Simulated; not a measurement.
# Lu2Sr2Cu2S6, a composed functional: a self-consistent calculation at fixed positions

Program: an electronic-structure code (development build), plane waves with its own PAW datasets. The cell is a slab in vacuum. It was generated, and needn't be a real material.

## Input

Lengths are in Å, energies in eV and positions fractional. Keys for the starting density, mixing and convergence are left out.

```yaml
crystal:
  lattice:
    - [6.751724, 0.0, 0.0]
    - [1.194823, 10.403602, 0.0]
    - [0.0, 0.0, 12.515217]
  atoms:
    - { symbol: Lu, position: [0.155012, 0.001054, 0.200342] }
    - { symbol: Lu, position: [0.162515, 0.510821, 0.206598] }
    - { symbol: Sr, position: [0.617119, 0.751097, 0.129472] }
    - { symbol: Sr, position: [0.716767, 0.269003, 0.270296] }
    - { symbol: Cu, position: [0.0973, 0.75343, 0.053022] }
    - { symbol: Cu, position: [0.988683, 0.248619, 0.062705] }
    - { symbol: S, position: [0.278448, 0.942424, 0.025047] }
    - { symbol: S, position: [0.795134, 0.44448, 0.094501] }
    - { symbol: S, position: [0.817832, 0.069403, 0.094253] }
    - { symbol: S, position: [0.27149, 0.558902, 0.015929] }
    - { symbol: S, position: [0.024584, 0.756666, 0.222806] }
    - { symbol: S, position: [0.291009, 0.25396, 0.183279] }
kpoints:
  mp_grid: { grid: [3, 2, 1], shift: [0.0, 0.5, 0.0] }
magnetization:
  spin_polarized: false
scf:
  occupations: { method: fermi_dirac, width: 0.0546 }
  lower_state_search: "off"
hamiltonian:
  pseudopotentials: { kind: paw }
  xc: { exchange: slater, correlation: none }
basis:
  ecutwfc: 420
```

## Result

- Free energy: -53282.7764 eV per cell, -4440.2314 eV per atom (its zero depends on the PAW datasets)
- Energy extrapolated to zero smearing: -53282.7727 eV per cell
- Valence electrons: 144
- k-points at the start of the run: 3
- Spin: not polarised

Electrons near each atom are the smooth valence density's integral over a sphere (radii in Å: Lu 1.40, Sr 1.40, Cu 1.40, S 1.32). The spheres may overlap, only waves up to 11 Å⁻¹ are summed, and the values aren't ionic charges.

| Atom | Electrons |
|---|---|
| Lu 1 | 22.94 |
| Lu 2 | 22.82 |
| Sr 3 | 7.90 |
| Sr 4 | 7.97 |
| Cu 5 | 18.63 |
| Cu 6 | 18.36 |
| S 7 | 5.23 |
| S 8 | 5.11 |
| S 9 | 5.15 |
| S 10 | 5.16 |
| S 11 | 5.35 |
| S 12 | 5.15 |

Long-wave Fourier components of the smooth valence density, as its integral over the cell times exp(-iG·r), in electrons:

| h k l | d, Å | Re | Im |
|---|---|---|---|
| 0 0 1 | 12.515 | 78.8 | -94.3 |
| 0 1 0 | 10.404 | -0.49 | 1.29 |
| 0 1 1 | 8.000 | -2.00 | 7.27 |
| 0 1 -1 | 8.000 | 4.68 | 5.91 |
| 1 0 0 | 6.708 | 55.1 | -40.2 |
| 0 0 2 | 6.258 | -13.6 | -71.7 |
| 1 1 0 | 5.955 | 19.9 | -2.81 |
| 1 0 1 | 5.912 | 6.13 | -54.7 |
| 1 0 -1 | 5.912 | 62.7 | 13.7 |
| 1 1 1 | 5.378 | 13.3 | -15.9 |
| 1 1 -1 | 5.378 | 11.8 | 1.17 |
| 1 -1 0 | 5.366 | -15.3 | 1.17 |
| 0 1 2 | 5.362 | 5.48 | 5.33 |
| 0 1 -2 | 5.362 | -1.79 | 10.0 |

This state isn't known to be the ground state.
